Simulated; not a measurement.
# Cd4As6Ni2, a composed functional: a self-consistent calculation at fixed positions

Program: an electronic-structure code (development build), plane waves with its own PAW datasets. The cell is a known structure type with other elements put in, then strained and with its atoms displaced. It was generated, and needn't be a real material.

## Input

Lengths are in Å, energies in eV and positions fractional. Keys for the starting density, mixing and convergence are left out.

```yaml
crystal:
  lattice:
    - [3.753279, 4.335413, 0.012141]
    - [3.791716, -4.36921, 0.011155]
    - [1.292801, -0.00669, -7.175882]
  atoms:
    - { symbol: Cd, position: [0.363991, 0.112426, 0.711052] }
    - { symbol: Cd, position: [0.895373, 0.614168, 0.778701] }
    - { symbol: Cd, position: [0.595598, 0.895447, 0.28613] }
    - { symbol: Cd, position: [0.080479, 0.41048, 0.221468] }
    - { symbol: As, position: [0.166581, 0.050649, 0.027859] }
    - { symbol: As, position: [0.910551, 0.801321, 0.455884] }
    - { symbol: As, position: [0.848862, 0.908796, 0.954982] }
    - { symbol: As, position: [0.105741, 0.193223, 0.51993] }
    - { symbol: As, position: [0.787992, 0.201282, 0.733562] }
    - { symbol: As, position: [0.236672, 0.809568, 0.225725] }
    - { symbol: Ni, position: [0.371374, 0.600859, 0.746496] }
    - { symbol: Ni, position: [0.623754, 0.373289, 0.245397] }
kpoints:
  mp_grid: { grid: [3, 3, 3], shift: [0.5, 0.5, 0.0] }
magnetization:
  spin_polarized: false
scf:
  occupations: { method: fermi_dirac }
  lower_state_search: "off"
hamiltonian:
  pseudopotentials: { kind: paw }
  xc: { exchange: pbe, correlation: pbe }
basis:
  ecutwfc: 420
```

## Result

- Free energy: -73821.1348 eV per cell, -6151.7612 eV per atom (its zero depends on the PAW datasets)
- Energy extrapolated to zero smearing: -73820.9561 eV per cell
- Valence electrons: 206
- k-points at the start of the run: 14
- Spin: not polarised

Electrons near each atom are the smooth valence density's integral over a sphere (radii in Å: Cd 1.40, As 1.40, Ni 1.38). The spheres may overlap, only waves up to 11 Å⁻¹ are summed, and the values aren't ionic charges.

| Atom | Electrons |
|---|---|
| Cd 1 | 19.23 |
| Cd 2 | 19.16 |
| Cd 3 | 19.24 |
| Cd 4 | 19.07 |
| As 5 | 15.14 |
| As 6 | 14.36 |
| As 7 | 14.88 |
| As 8 | 14.63 |
| As 9 | 14.51 |
| As 10 | 15.17 |
| Ni 11 | 17.11 |
| Ni 12 | 17.16 |

Long-wave Fourier components of the smooth valence density, as its integral over the cell times exp(-iG·r), in electrons:

| h k l | d, Å | Re | Im |
|---|---|---|---|
| 0 0 1 | 7.180 | -1.35 | -0.60 |
| 0 1 0 | 5.675 | 15.4 | 2.33 |
| 1 0 0 | 5.627 | 20.0 | -3.55 |
| 0 1 1 | 4.773 | 8.61 | 4.87 |
| 1 0 1 | 4.743 | 3.58 | 2.04 |
| 1 -1 0 | 4.352 | 4.50 | -6.64 |
| 0 1 -1 | 4.189 | -2.11 | 6.93 |
| 1 0 -1 | 4.170 | 3.43 | -3.65 |
| 1 -1 -1 | 3.722 | -12.0 | -15.8 |
| 1 -1 1 | 3.721 | 10.2 | 7.01 |
| 1 1 0 | 3.715 | -12.1 | -2.26 |
| 0 0 2 | 3.590 | -65.2 | -2.33 |
| 1 1 1 | 3.562 | 3.44 | 0.70 |
| 0 1 2 | 3.235 | 14.1 | 3.25 |

This state isn't known to be the ground state.
